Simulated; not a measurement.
# Sb2Ga4Se4, a composed functional: a self-consistent calculation at fixed positions

Program: an electronic-structure code (development build), plane waves with its own PAW datasets. The cell is a known structure type with other elements put in, then strained and with its atoms displaced. It was generated, and needn't be a real material.

## Input

Lengths are in Å, energies in eV and positions fractional. Keys for the starting density, mixing and convergence are left out.

```yaml
crystal:
  lattice:
    - [0.039554, 6.965368, 0.067074]
    - [7.077267, 0.039554, 0.011908]
    - [3.54962, 3.452947, -5.170826]
  atoms:
    - { symbol: Sb, position: [0.018181, 0.997145, 0.994114] }
    - { symbol: Sb, position: [0.762736, 0.302328, 0.47134] }
    - { symbol: Ga, position: [0.60733, 0.446884, 0.165586] }
    - { symbol: Ga, position: [0.16992, 0.453196, 0.708227] }
    - { symbol: Ga, position: [0.241863, 0.415823, 0.134829] }
    - { symbol: Ga, position: [0.201693, 0.861022, 0.686051] }
    - { symbol: Se, position: [0.921429, 0.638683, 0.667041] }
    - { symbol: Se, position: [0.414938, 0.638571, 0.195214] }
    - { symbol: Se, position: [0.374558, 0.669851, 0.657438] }
    - { symbol: Se, position: [0.390775, 0.175658, 0.200627] }
kpoints:
  mp_grid: { grid: [3, 3, 4], shift: [0.0, 0.5, 0.0] }
magnetization:
  spin_polarized: false
scf:
  occupations: { method: fermi_dirac }
  lower_state_search: "off"
hamiltonian:
  pseudopotentials: { kind: paw }
  xc: { exchange: slater, correlation: lyp }
basis:
  ecutwfc: 420
```

## Result

- Free energy: -48609.2491 eV per cell, -4860.9249 eV per atom (its zero depends on the PAW datasets)
- Energy extrapolated to zero smearing: -48609.1583 eV per cell
- Valence electrons: 146
- k-points at the start of the run: 19
- Spin: not polarised

Electrons near each atom are the smooth valence density's integral over a sphere (radii in Å: Sb 1.40, Ga 1.40, Se 1.40). The spheres may overlap, only waves up to 11 Å⁻¹ are summed, and the values aren't ionic charges.

| Atom | Electrons |
|---|---|
| Sb 1 | 13.00 |
| Sb 2 | 12.96 |
| Ga 3 | 13.03 |
| Ga 4 | 13.18 |
| Ga 5 | 12.83 |
| Ga 6 | 13.15 |
| Se 7 | 15.10 |
| Se 8 | 15.59 |
| Se 9 | 16.36 |
| Se 10 | 15.55 |

Long-wave Fourier components of the smooth valence density, as its integral over the cell times exp(-iG·r), in electrons:

| h k l | d, Å | Re | Im |
|---|---|---|---|
| 0 1 0 | 5.863 | -34.7 | 5.61 |
| 0 1 1 | 5.846 | -24.5 | -5.66 |
| 1 0 0 | 5.842 | -6.49 | -33.7 |
| 1 0 1 | 5.739 | 3.23 | 26.6 |
| 0 0 1 | 5.210 | 0.42 | -1.33 |
| 1 1 1 | 4.992 | -0.75 | 2.61 |
| 1 -1 0 | 4.936 | 1.58 | -2.75 |
| 1 1 0 | 3.633 | 26.2 | 5.15 |
| 1 -1 -1 | 3.603 | 34.6 | 25.5 |
| 1 1 2 | 3.576 | 24.4 | -12.9 |
| 1 -1 1 | 3.563 | 30.1 | -18.6 |
| 0 2 1 | 3.538 | 22.3 | 1.79 |
| 2 0 1 | 3.482 | 24.8 | -16.2 |
| 1 0 -1 | 3.132 | -9.44 | -42.2 |

This state isn't known to be the ground state.
